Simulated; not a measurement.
# TaSe6PbCd4, r2SCAN: a self-consistent calculation at fixed positions

Program: an electronic-structure code (development build), plane waves with its own PAW datasets. The cell is a stack of two films. It was generated, and needn't be a real material.

## Input

Lengths are in Å, energies in eV and positions fractional. Keys for the starting density, mixing and convergence are left out.

```yaml
crystal:
  lattice:
    - [3.958935, 0.010411, 0.001928]
    - [-1.988482, -3.344458, -0.055949]
    - [0.012417, 0.408944, 25.390087]
  atoms:
    - { symbol: Ta, position: [0.690043, 0.875127, 0.190922] }
    - { symbol: Se, position: [0.011153, 0.554199, 0.133348] }
    - { symbol: Se, position: [0.042259, 0.596116, 0.255592] }
    - { symbol: Pb, position: [0.008539, 0.572155, 0.037761] }
    - { symbol: Cd, position: [0.605887, 0.094716, 0.400883] }
    - { symbol: Cd, position: [0.034582, 0.829338, 0.593885] }
    - { symbol: Cd, position: [0.372433, 0.456691, 0.754585] }
    - { symbol: Cd, position: [0.61663, 0.078535, 0.925582] }
    - { symbol: Se, position: [0.246487, 0.451978, 0.363774] }
    - { symbol: Se, position: [0.649302, 0.15352, 0.53015] }
    - { symbol: Se, position: [0.008019, 0.799358, 0.719687] }
    - { symbol: Se, position: [0.342813, 0.469289, 0.89573] }
kpoints:
  mp_grid: { grid: [5, 5, 1], shift: [0.0, 0.5, 0.5] }
magnetization:
  spin_polarized: false
scf:
  occupations: { method: fermi_dirac, width: 0.0152 }
  lower_state_search: "off"
hamiltonian:
  pseudopotentials: { kind: paw }
  xc: r2scan
basis:
  ecutwfc: 500
```

## Result

- Free energy: -87807.7865 eV per cell, -7317.3155 eV per atom (its zero depends on the PAW datasets)
- Energy extrapolated to zero smearing: -87807.7848 eV per cell
- Valence electrons: 203
- k-points at the start of the run: 13
- Spin: not polarised

Electrons near each atom are the smooth valence density's integral over a sphere (radii in Å: Ta 1.40, Se 1.40, Pb 1.40, Cd 1.40). The spheres may overlap, only waves up to 11 Å⁻¹ are summed, and the values aren't ionic charges.

| Atom | Electrons |
|---|---|
| Ta 1 | 10.88 |
| Se 2 | 15.33 |
| Se 3 | 14.96 |
| Pb 4 | 12.04 |
| Cd 5 | 18.94 |
| Cd 6 | 18.56 |
| Cd 7 | 18.96 |
| Cd 8 | 19.16 |
| Se 9 | 15.29 |
| Se 10 | 14.90 |
| Se 11 | 15.33 |
| Se 12 | 15.51 |

Long-wave Fourier components of the smooth valence density, as its integral over the cell times exp(-iG·r), in electrons:

| h k l | d, Å | Re | Im |
|---|---|---|---|
| 0 0 1 | 25.380 | -2.61 | 1.60 |
| 0 0 2 | 12.690 | -6.75 | 7.33 |
| 0 0 3 | 8.460 | 1.54 | 4.55 |
| 0 0 4 | 6.345 | -11.9 | 18.7 |
| 0 0 5 | 5.076 | 1.38 | 53.1 |
| 0 0 6 | 4.230 | -64.6 | -41.6 |
| 0 0 7 | 3.626 | 0.71 | -13.6 |
| 1 -1 0 | 3.413 | -36.4 | 2.40 |
| 1 0 0 | 3.397 | 9.17 | -5.15 |
| 1 -1 1 | 3.390 | 11.4 | 51.6 |
| 1 -1 -1 | 3.375 | -15.5 | -25.5 |
| 1 0 -1 | 3.374 | -9.99 | 9.73 |
| 1 0 1 | 3.360 | 12.8 | -17.6 |
| 0 1 0 | 3.338 | -17.6 | 9.00 |

This state isn't known to be the ground state.
